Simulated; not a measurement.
# SrTe6B2Sn, PBEsol: a self-consistent calculation at fixed positions

Program: an electronic-structure code (development build), plane waves with its own PAW datasets. The cell is a known structure type with other elements put in, then strained and with its atoms displaced. It was generated, and needn't be a real material.

## Input

Lengths are in Å, energies in eV and positions fractional. Keys for the starting density, mixing and convergence are left out.

```yaml
crystal:
  lattice:
    - [3.305982, 5.52832, 0.115621]
    - [-3.24277, 5.491824, 0.106017]
    - [-3.252977, 1.963192, 7.228529]
  atoms:
    - { symbol: Sr, position: [0.003332, 0.997902, 0.00013] }
    - { symbol: Te, position: [0.461104, 0.216859, 0.735007] }
    - { symbol: Te, position: [0.324747, 0.72344, 0.735905] }
    - { symbol: Te, position: [0.953109, 0.591937, 0.736663] }
    - { symbol: Te, position: [0.538848, 0.788377, 0.258729] }
    - { symbol: Te, position: [0.671812, 0.27258, 0.262335] }
    - { symbol: Te, position: [0.045301, 0.414378, 0.263456] }
    - { symbol: B, position: [0.259628, 0.477444, 0.787452] }
    - { symbol: B, position: [0.740138, 0.523587, 0.217507] }
    - { symbol: Sn, position: [0.499344, 0.003728, 0.495144] }
kpoints:
  mp_grid: { grid: [3, 4, 3], shift: [0.5, 0.5, 0.5] }
magnetization:
  spin_polarized: false
scf:
  occupations: { method: fermi_dirac }
  lower_state_search: "off"
hamiltonian:
  pseudopotentials: { kind: paw }
  xc: pbesol
basis:
  ecutwfc: 420
```

## Result

- Free energy: -51139.3992 eV per cell, -5113.9399 eV per atom (its zero depends on the PAW datasets)
- Energy extrapolated to zero smearing: -51139.3442 eV per cell
- Valence electrons: 126
- k-points at the start of the run: 18
- Spin: not polarised

Electrons near each atom are the smooth valence density's integral over a sphere (radii in Å: Sr 1.40, Te 1.40, B 1.15, Sn 1.40). The spheres may overlap, only waves up to 11 Å⁻¹ are summed, and the values aren't ionic charges.

| Atom | Electrons |
|---|---|
| Sr 1 | 8.00 |
| Te 2 | 14.65 |
| Te 3 | 14.80 |
| Te 4 | 14.72 |
| Te 5 | 14.71 |
| Te 6 | 14.74 |
| Te 7 | 14.73 |
| B 8 | 4.84 |
| B 9 | 4.79 |
| Sn 10 | 12.51 |

Long-wave Fourier components of the smooth valence density, as its integral over the cell times exp(-iG·r), in electrons:

| h k l | d, Å | Re | Im |
|---|---|---|---|
| 0 0 1 | 7.192 | -9.84 | -0.46 |
| 1 0 0 | 5.503 | -17.0 | -0.21 |
| 0 1 1 | 5.446 | -16.9 | -0.12 |
| 1 1 0 | 5.285 | -16.8 | 1.32 |
| 1 1 1 | 4.986 | -6.92 | 0.32 |
| 1 0 -1 | 4.963 | -7.20 | -0.51 |
| 0 1 0 | 4.934 | -6.43 | 0.14 |
| 1 0 1 | 3.949 | 39.5 | 0.60 |
| 0 1 2 | 3.921 | 39.4 | -0.15 |
| 1 1 -1 | 3.778 | 38.3 | -1.47 |
| 0 0 2 | 3.596 | -52.7 | -0.40 |
| 1 1 2 | 3.465 | 7.42 | -1.16 |
| 1 0 -2 | 3.394 | 7.57 | -0.57 |
| 0 1 -1 | 3.389 | 7.65 | 1.19 |

This state isn't known to be the ground state.
